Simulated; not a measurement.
# Pr4Bi2, PBE +U: a self-consistent calculation at fixed positions

Program: an electronic-structure code (development build), plane waves with its own PAW datasets. The cell is a known structure type with other elements put in, at an estimated volume. It was generated, and needn't be a real material.

## Input

Lengths are in Å, energies in eV and positions fractional. Keys for the starting density, mixing and convergence are left out.

```yaml
crystal:
  lattice:
    - [0.0, 4.95861085, 0.0]
    - [4.95861085, 0.0, 0.0]
    - [2.47930543, 2.47930543, -8.6880754]
  atoms:
    - { symbol: Pr, position: [0.5, 0.0, 0.0], spin: 2.0 }
    - { symbol: Pr, position: [0.0, 0.5, 0.0], spin: 2.0 }
    - { symbol: Pr, position: [0.334, 0.334, 0.332], spin: 2.0 }
    - { symbol: Pr, position: [0.666, 0.666, 0.668], spin: 2.0 }
    - { symbol: Bi, position: [0.14, 0.14, 0.72], spin: 0.0 }
    - { symbol: Bi, position: [0.86, 0.86, 0.28], spin: 0.0 }
kpoints:
  mp_grid: { grid: [4, 4, 2], shift: [0.5, 0.5, 0.5] }
magnetization:
  spin_polarized: true
scf:
  occupations: { method: fermi_dirac }
hamiltonian:
  pseudopotentials: { kind: paw }
  xc: pbe
  hubbard:
    projectors: all-electron-ortho-atomic
    sites: [{ species: Pr, l: f, u_eff: 4.47 }]
basis:
  ecutwfc: 420
```

## Result

- Free energy: -52532.7852 eV per cell, -8755.4642 eV per atom (its zero depends on the PAW datasets)
- Energy extrapolated to zero smearing: -52532.6701 eV per cell
- Valence electrons: 82
- k-points at the start of the run: 16 (the crystal's symmetry wasn't imposed)
- Spin: collinear
- Total spin moment of the cell: about 10.9 μB

Electrons near each atom are the smooth valence density's integral over a sphere (radii in Å: Pr 1.40, Bi 1.40). The spheres may overlap, only waves up to 11 Å⁻¹ are summed, and the values aren't ionic charges. The spin moments are the program's own, from other spheres that don't overlap.

| Atom | Electrons | Spin moment, μB |
|---|---|---|
| Pr 1 | 10.44 | 2.46 |
| Pr 2 | 10.44 | 2.46 |
| Pr 3 | 10.31 | 2.32 |
| Pr 4 | 10.31 | 2.32 |
| Bi 5 | 12.95 | -0.05 |
| Bi 6 | 12.95 | -0.05 |

Long-wave Fourier components of the smooth valence density, as its integral over the cell times exp(-iG·r), in electrons:

| h k l | d, Å | Re | Im |
|---|---|---|---|
| 0 0 1 | 8.688 | 6.63 | 0.00 |
| 0 1 1 | 4.768 | 5.52 | 0.00 |
| 1 0 1 | 4.768 | 5.52 | 0.00 |
| 0 1 0 | 4.768 | 5.52 | 0.00 |
| 1 0 0 | 4.768 | 5.52 | 0.00 |
| 0 0 2 | 4.344 | -11.9 | 0.00 |
| 0 1 2 | 3.767 | -2.77 | 0.00 |
| 1 0 2 | 3.767 | -2.78 | 0.00 |
| 0 1 -1 | 3.767 | -2.78 | 0.00 |
| 1 0 -1 | 3.767 | -2.77 | 0.00 |
| 1 1 1 | 3.506 | 18.5 | 0.00 |
| 1 -1 0 | 3.506 | 18.5 | 0.00 |
| 1 1 2 | 3.252 | -21.6 | 0.00 |
| 1 -1 1 | 3.252 | -21.6 | 0.00 |

This state isn't known to be the ground state. An open f shell has many self-consistent states, and a run often ends in a higher one.
